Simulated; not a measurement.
# Gd2Ir4, r2SCAN +U: a self-consistent calculation at fixed positions

Program: an electronic-structure code (development build), plane waves with its own PAW datasets. The cell matches entry 2310173 of the Crystallography Open Database, at 0.990 times its volume per atom.

## Input

Lengths are in Å, energies in eV and positions fractional. Keys for the starting density, mixing and convergence are left out.

```yaml
crystal:
  lattice:
    - [0.0, 3.76207511, 3.76207511]
    - [3.76207511, 0.0, 3.76207511]
    - [3.76207511, 3.76207511, 0.0]
  atoms:
    - { symbol: Gd, position: [0.0, 0.0, 0.0], spin: 7.0 }
    - { symbol: Gd, position: [0.25, 0.25, 0.25], spin: 7.0 }
    - { symbol: Ir, position: [0.625, 0.625, 0.625], spin: 1.0 }
    - { symbol: Ir, position: [0.125, 0.625, 0.625], spin: 1.0 }
    - { symbol: Ir, position: [0.625, 0.625, 0.125], spin: 1.0 }
    - { symbol: Ir, position: [0.625, 0.125, 0.625], spin: 1.0 }
kpoints:
  mp_grid: { grid: [4, 4, 4], shift: [0.0, 0.0, 0.0] }
magnetization:
  spin_polarized: true
scf:
  occupations: { method: fermi_dirac }
hamiltonian:
  pseudopotentials: { kind: paw }
  xc: r2scan
  hubbard:
    projectors: all-electron-ortho-atomic
    sites:
      - { species: Gd, l: f, u_eff: 7.05 }
      - { species: Ir, l: d, u_eff: 1.17 }
basis:
  ecutwfc: 500
```

## Result

- Free energy: -66488.2274 eV per cell, -11081.3712 eV per atom (its zero depends on the PAW datasets)
- Energy extrapolated to zero smearing: -66488.1718 eV per cell
- Valence electrons: 104
- k-points at the start of the run: 8
- Spin: collinear
- Total spin moment of the cell: about 13.9 μB

Electrons near each atom are the smooth valence density's integral over a sphere (radii in Å: Gd 1.40, Ir 1.40). The spheres may overlap, only waves up to 11 Å⁻¹ are summed, and the values aren't ionic charges. The spin moments are the program's own, from other spheres that don't overlap.

| Atom | Electrons | Spin moment, μB |
|---|---|---|
| Gd 1 | 15.78 | 7.17 |
| Gd 2 | 15.78 | 7.17 |
| Ir 3 | 16.23 | -0.20 |
| Ir 4 | 16.23 | -0.20 |
| Ir 5 | 16.23 | -0.20 |
| Ir 6 | 16.23 | -0.20 |

Long-wave Fourier components of the smooth valence density, as its integral over the cell times exp(-iG·r), in electrons:

| h k l | d, Å | Re | Im |
|---|---|---|---|
| 0 1 0 | 4.344 | -5.12 | 5.12 |
| 1 0 0 | 4.344 | -5.12 | 5.12 |
| 0 0 1 | 4.344 | -5.12 | 5.12 |
| 1 1 1 | 4.344 | -5.12 | -5.12 |
| 1 -1 0 | 2.660 | 18.3 | 0.00 |
| 0 1 -1 | 2.660 | 18.3 | 0.00 |
| 1 0 -1 | 2.660 | 18.3 | 0.00 |
| 1 2 1 | 2.660 | 18.3 | 0.00 |
| 2 1 1 | 2.660 | 18.3 | 0.00 |
| 1 1 2 | 2.660 | 18.3 | 0.00 |
| 1 2 0 | 2.269 | 17.8 | 17.8 |
| 1 -1 1 | 2.269 | 17.8 | -17.8 |
| 1 -1 -1 | 2.269 | 17.8 | 17.8 |
| 2 1 0 | 2.269 | 17.8 | 17.8 |

This state isn't known to be the ground state.
